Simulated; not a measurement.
# Zr2Pd6Si6, r2SCAN: a self-consistent calculation at fixed positions

Program: an electronic-structure code (development build), plane waves with its own PAW datasets. The cell is strained, with displaced atoms. It was generated, and needn't be a real material.

## Input

Lengths are in Å, energies in eV and positions fractional. Keys for the starting density, mixing and convergence are left out.

```yaml
crystal:
  lattice:
    - [3.697108, -0.01737, 0.06516]
    - [1.883977, -7.793057, -0.033379]
    - [-0.120299, -0.059711, -6.976817]
  atoms:
    - { symbol: Zr, position: [0.006809, 0.977379, 0.746565] }
    - { symbol: Zr, position: [0.991512, 0.023589, 0.244097] }
    - { symbol: Pd, position: [0.159905, 0.650817, 0.449123] }
    - { symbol: Pd, position: [0.794591, 0.348979, 0.948403] }
    - { symbol: Pd, position: [0.823175, 0.351408, 0.546883] }
    - { symbol: Pd, position: [0.17953, 0.642413, 0.060296] }
    - { symbol: Pd, position: [0.668607, 0.677666, 0.755061] }
    - { symbol: Pd, position: [0.34374, 0.328843, 0.245446] }
    - { symbol: Si, position: [0.427405, 0.154643, 0.968275] }
    - { symbol: Si, position: [0.582351, 0.851707, 0.464676] }
    - { symbol: Si, position: [0.552907, 0.857612, 0.037264] }
    - { symbol: Si, position: [0.439211, 0.142255, 0.529941] }
    - { symbol: Si, position: [0.248497, 0.473817, 0.746158] }
    - { symbol: Si, position: [0.72558, 0.531602, 0.246498] }
kpoints:
  mp_grid: { grid: [5, 3, 3], shift: [0.0, 0.5, 0.5] }
magnetization:
  spin_polarized: false
scf:
  occupations: { method: fermi_dirac }
  lower_state_search: "off"
hamiltonian:
  pseudopotentials: { kind: paw }
  xc: r2scan
basis:
  ecutwfc: 500
```

## Result

- Free energy: -54148.4988 eV per cell, -3867.7499 eV per atom (its zero depends on the PAW datasets)
- Energy extrapolated to zero smearing: -54148.4278 eV per cell
- Valence electrons: 156
- k-points at the start of the run: 23
- Spin: not polarised

Electrons near each atom are the smooth valence density's integral over a sphere (radii in Å: Zr 1.40, Pd 1.40, Si 1.40). The spheres may overlap, only waves up to 11 Å⁻¹ are summed, and the values aren't ionic charges.

| Atom | Electrons |
|---|---|
| Zr 1 | 10.14 |
| Zr 2 | 10.17 |
| Pd 3 | 17.71 |
| Pd 4 | 17.74 |
| Pd 5 | 17.66 |
| Pd 6 | 17.72 |
| Pd 7 | 17.74 |
| Pd 8 | 17.79 |
| Si 9 | 3.93 |
| Si 10 | 3.90 |
| Si 11 | 3.81 |
| Si 12 | 3.85 |
| Si 13 | 3.82 |
| Si 14 | 3.94 |

Long-wave Fourier components of the smooth valence density, as its integral over the cell times exp(-iG·r), in electrons:

| h k l | d, Å | Re | Im |
|---|---|---|---|
| 0 1 0 | 7.783 | -32.7 | -0.13 |
| 0 0 1 | 6.973 | 0.65 | -1.45 |
| 0 1 1 | 5.239 | -12.0 | 0.39 |
| 0 1 -1 | 5.149 | 10.9 | -2.21 |
| 0 2 0 | 3.892 | -15.6 | 0.21 |
| 1 1 0 | 3.603 | 19.3 | 2.94 |
| 1 0 0 | 3.588 | 16.4 | 2.07 |
| 0 0 2 | 3.486 | 3.81 | -1.47 |
| 0 2 1 | 3.424 | 1.81 | -1.27 |
| 0 2 -1 | 3.373 | -0.81 | 0.51 |
| 1 1 -1 | 3.241 | -28.4 | 1.22 |
| 1 0 -1 | 3.240 | 28.1 | 0.23 |
| 0 1 2 | 3.203 | -19.1 | -1.46 |
| 1 1 1 | 3.163 | 32.7 | -0.20 |

This state isn't known to be the ground state.
